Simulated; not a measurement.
# PbH3Zr, r2SCAN50: a self-consistent calculation at fixed positions

Program: an electronic-structure code (development build), plane waves with its own PAW datasets. The cell is a known structure type with other elements put in, then strained and with its atoms displaced. It was generated, and needn't be a real material.

## Input

Lengths are in Å, energies in eV and positions fractional. Keys for the starting density, mixing and convergence are left out.

```yaml
crystal:
  lattice:
    - [2.956177, 3.051928, 0.003863]
    - [2.971472, -3.067205, 0.041946]
    - [-0.032152, 0.026697, -4.126886]
  atoms:
    - { symbol: Pb, position: [0.981592, 0.954992, 0.986002] }
    - { symbol: H, position: [0.471103, 0.023891, 0.512341] }
    - { symbol: H, position: [0.952245, 0.483747, 0.504928] }
    - { symbol: H, position: [0.451307, 0.498955, 0.013638] }
    - { symbol: Zr, position: [0.468226, 0.510717, 0.547011] }
kpoints:
  mp_grid: { grid: [3, 3, 3], shift: [0, 0, 0] }
magnetization:
  spin_polarized: false
scf:
  occupations: { method: fermi_dirac }
hamiltonian:
  pseudopotentials: { kind: paw }
  xc: r2scan50
basis:
  ecutwfc: 500
```

## Result

The hybrid ran on the mesh above. Its free energy and density were then corrected to a 4×4×4 mesh, by adding the change that an r2SCAN run showed between the two meshes.

- Free energy: -16156.3260 eV per cell, -3231.2652 eV per atom (its zero depends on the PAW datasets)
- Valence electrons: 29
- k-points at the start of the run: 14
- Spin: not polarised

Electrons near each atom are the smooth valence density's integral over a sphere (radii in Å: Pb 1.40, H 0.66, Zr 1.40). The spheres may overlap, only waves up to 11 Å⁻¹ are summed, and the values aren't ionic charges.

| Atom | Electrons |
|---|---|
| Pb 1 | 11.85 |
| H 2 | 0.65 |
| H 3 | 0.64 |
| H 4 | 0.68 |
| Zr 5 | 9.75 |

Long-wave Fourier components of the smooth valence density, as its integral over the cell times exp(-iG·r), in electrons:

| h k l | d, Å | Re | Im |
|---|---|---|---|
| 0 1 0 | 4.268 | 0.69 | 3.07 |
| 1 0 0 | 4.247 | 1.18 | -0.57 |
| 0 0 1 | 4.126 | 1.40 | 3.19 |
| 1 -1 0 | 3.059 | 12.4 | 0.11 |
| 0 1 -1 | 2.997 | 12.3 | 2.88 |
| 1 1 0 | 2.963 | 11.7 | 3.49 |
| 1 0 -1 | 2.963 | 11.6 | 2.58 |
| 1 0 1 | 2.956 | 12.1 | 0.62 |
| 0 1 1 | 2.937 | 11.2 | 0.89 |
| 1 -1 1 | 2.473 | 3.22 | 0.08 |
| 1 -1 -1 | 2.443 | 3.66 | -3.19 |
| 1 1 -1 | 2.425 | 3.23 | 0.48 |
| 1 1 1 | 2.390 | 2.49 | 3.65 |
| 0 2 0 | 2.134 | 9.13 | 1.99 |

This state isn't known to be the ground state.
